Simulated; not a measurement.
# Cs2SmMoCl6, PBEsol: a self-consistent calculation at fixed positions

Program: an electronic-structure code (development build), plane waves with its own PAW datasets. The cell is a known structure type with other elements put in, then strained and with its atoms displaced. It was generated, and needn't be a real material.

## Input

Lengths are in Å, energies in eV and positions fractional. Keys for the starting density, mixing and convergence are left out.

```yaml
crystal:
  lattice:
    - [-0.048478, 5.252812, 5.302549]
    - [5.28545, -0.0586, 5.312671]
    - [5.264684, 5.242168, -0.037834]
  atoms:
    - { symbol: Cs, position: [0.241956, 0.231415, 0.255182] }
    - { symbol: Cs, position: [0.747944, 0.762497, 0.752507] }
    - { symbol: Sm, position: [0.523953, 0.499807, 0.480348] }
    - { symbol: Mo, position: [0.003102, 0.012199, 0.997553] }
    - { symbol: Cl, position: [0.198867, 0.781856, 0.795714] }
    - { symbol: Cl, position: [0.75055, 0.228334, 0.75571] }
    - { symbol: Cl, position: [0.781559, 0.248893, 0.24543] }
    - { symbol: Cl, position: [0.198247, 0.773733, 0.250866] }
    - { symbol: Cl, position: [0.748076, 0.770935, 0.227508] }
    - { symbol: Cl, position: [0.217136, 0.272422, 0.74573] }
kpoints:
  mp_grid: { grid: [3, 3, 3], shift: [0.5, 0.5, 0.0] }
magnetization:
  spin_polarized: false
scf:
  occupations: { method: fermi_dirac, width: 0.0408 }
  lower_state_search: "off"
hamiltonian:
  pseudopotentials: { kind: paw }
  xc: pbesol
basis:
  ecutwfc: 420
```

## Result

- Free energy: -30588.5488 eV per cell, -3058.8549 eV per atom (its zero depends on the PAW datasets)
- Energy extrapolated to zero smearing: -30588.3969 eV per cell
- Valence electrons: 90
- k-points at the start of the run: 14
- Spin: not polarised

Electrons near each atom are the smooth valence density's integral over a sphere (radii in Å: Cs 1.40, Sm 1.40, Mo 1.40, Cl 1.28). The spheres may overlap, only waves up to 11 Å⁻¹ are summed, and the values aren't ionic charges.

| Atom | Electrons |
|---|---|
| Cs 1 | 6.68 |
| Cs 2 | 6.68 |
| Sm 3 | 13.76 |
| Mo 4 | 12.61 |
| Cl 5 | 6.29 |
| Cl 6 | 6.24 |
| Cl 7 | 6.27 |
| Cl 8 | 6.26 |
| Cl 9 | 6.24 |
| Cl 10 | 6.22 |

Long-wave Fourier components of the smooth valence density, as its integral over the cell times exp(-iG·r), in electrons:

| h k l | d, Å | Re | Im |
|---|---|---|---|
| 0 1 0 | 6.155 | 2.75 | -1.04 |
| 1 0 0 | 6.140 | 5.18 | 2.38 |
| 0 0 1 | 6.123 | 1.32 | -1.62 |
| 1 1 1 | 6.065 | -1.99 | -0.58 |
| 1 1 0 | 5.326 | 22.8 | -1.93 |
| 0 1 1 | 5.299 | 23.6 | 2.54 |
| 1 0 1 | 5.276 | 23.1 | -0.64 |
| 1 0 -1 | 3.767 | 19.7 | -2.95 |
| 0 1 -1 | 3.766 | 19.5 | 0.40 |
| 1 -1 0 | 3.764 | 20.1 | -1.63 |
| 1 2 1 | 3.747 | 19.2 | 2.89 |
| 2 1 1 | 3.732 | 19.3 | -7.30 |
| 1 1 2 | 3.715 | 19.5 | 3.28 |
| 1 1 -1 | 3.216 | 1.31 | 2.00 |

This state isn't known to be the ground state.
